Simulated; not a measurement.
# GaTiNi2, a composed functional: a self-consistent calculation at fixed positions

Program: an electronic-structure code (development build), plane waves with its own PAW datasets. The cell is a known structure type with other elements put in, then strained and with its atoms displaced. It was generated, and needn't be a real material.

## Input

Lengths are in Å, energies in eV and positions fractional. Keys for the starting density, mixing and convergence are left out.

```yaml
crystal:
  lattice:
    - [0.025749, 2.897828, 2.899616]
    - [2.91027, 0.016829, 2.908536]
    - [2.903695, 2.900173, 0.023404]
  atoms:
    - { symbol: Ga, position: [0.035558, 0.002498, 0.003597] }
    - { symbol: Ti, position: [0.478232, 0.508979, 0.487304] }
    - { symbol: Ni, position: [0.274239, 0.218358, 0.289428] }
    - { symbol: Ni, position: [0.805999, 0.731955, 0.721521] }
kpoints:
  mp_grid: { grid: [5, 5, 5], shift: [0.0, 0.0, 0.0] }
magnetization:
  spin_polarized: false
scf:
  occupations: { method: fermi_dirac }
  lower_state_search: "off"
hamiltonian:
  pseudopotentials: { kind: paw }
  xc: { exchange: slater, correlation: lyp }
basis:
  ecutwfc: 420
```

## Result

- Free energy: -17589.6889 eV per cell, -4397.4222 eV per atom (its zero depends on the PAW datasets)
- Energy extrapolated to zero smearing: -17589.6385 eV per cell
- Valence electrons: 61
- k-points at the start of the run: 63
- Spin: not polarised

Electrons near each atom are the smooth valence density's integral over a sphere (radii in Å: Ga 1.40, Ti 1.40, Ni 1.38). The spheres may overlap, only waves up to 11 Å⁻¹ are summed, and the values aren't ionic charges.

| Atom | Electrons |
|---|---|
| Ga 1 | 12.54 |
| Ti 2 | 11.37 |
| Ni 3 | 18.02 |
| Ni 4 | 18.04 |

Long-wave Fourier components of the smooth valence density, as the integral over the cell of the density times exp(-iG·r), in electrons:

| h k l | d, Å | Re | Im |
|---|---|---|---|
| 1 1 1 | 3.365 | 3.51 | -4.06 |
| 0 1 0 | 3.339 | 2.94 | 0.49 |
| 0 0 1 | 3.329 | -4.34 | -0.65 |
| 1 0 0 | 3.325 | 4.33 | -3.94 |
| 0 1 1 | 2.894 | -10.2 | -3.40 |
| 1 1 0 | 2.892 | -10.6 | 1.00 |
| 1 0 1 | 2.890 | -9.94 | 6.91 |
| 1 2 1 | 2.057 | 33.0 | -0.87 |
| 1 1 2 | 2.052 | 31.7 | -4.16 |
| 2 1 1 | 2.050 | 30.6 | -9.80 |
| 0 1 -1 | 2.039 | 32.0 | 3.27 |
| 1 -1 0 | 2.038 | 31.0 | -8.91 |
| 1 0 -1 | 2.034 | 31.4 | -5.47 |
| 1 2 2 | 1.754 | -2.43 | -2.50 |

This state isn't known to be the ground state. Spin polarisation was switched off, and a magnetic state may lie much lower.
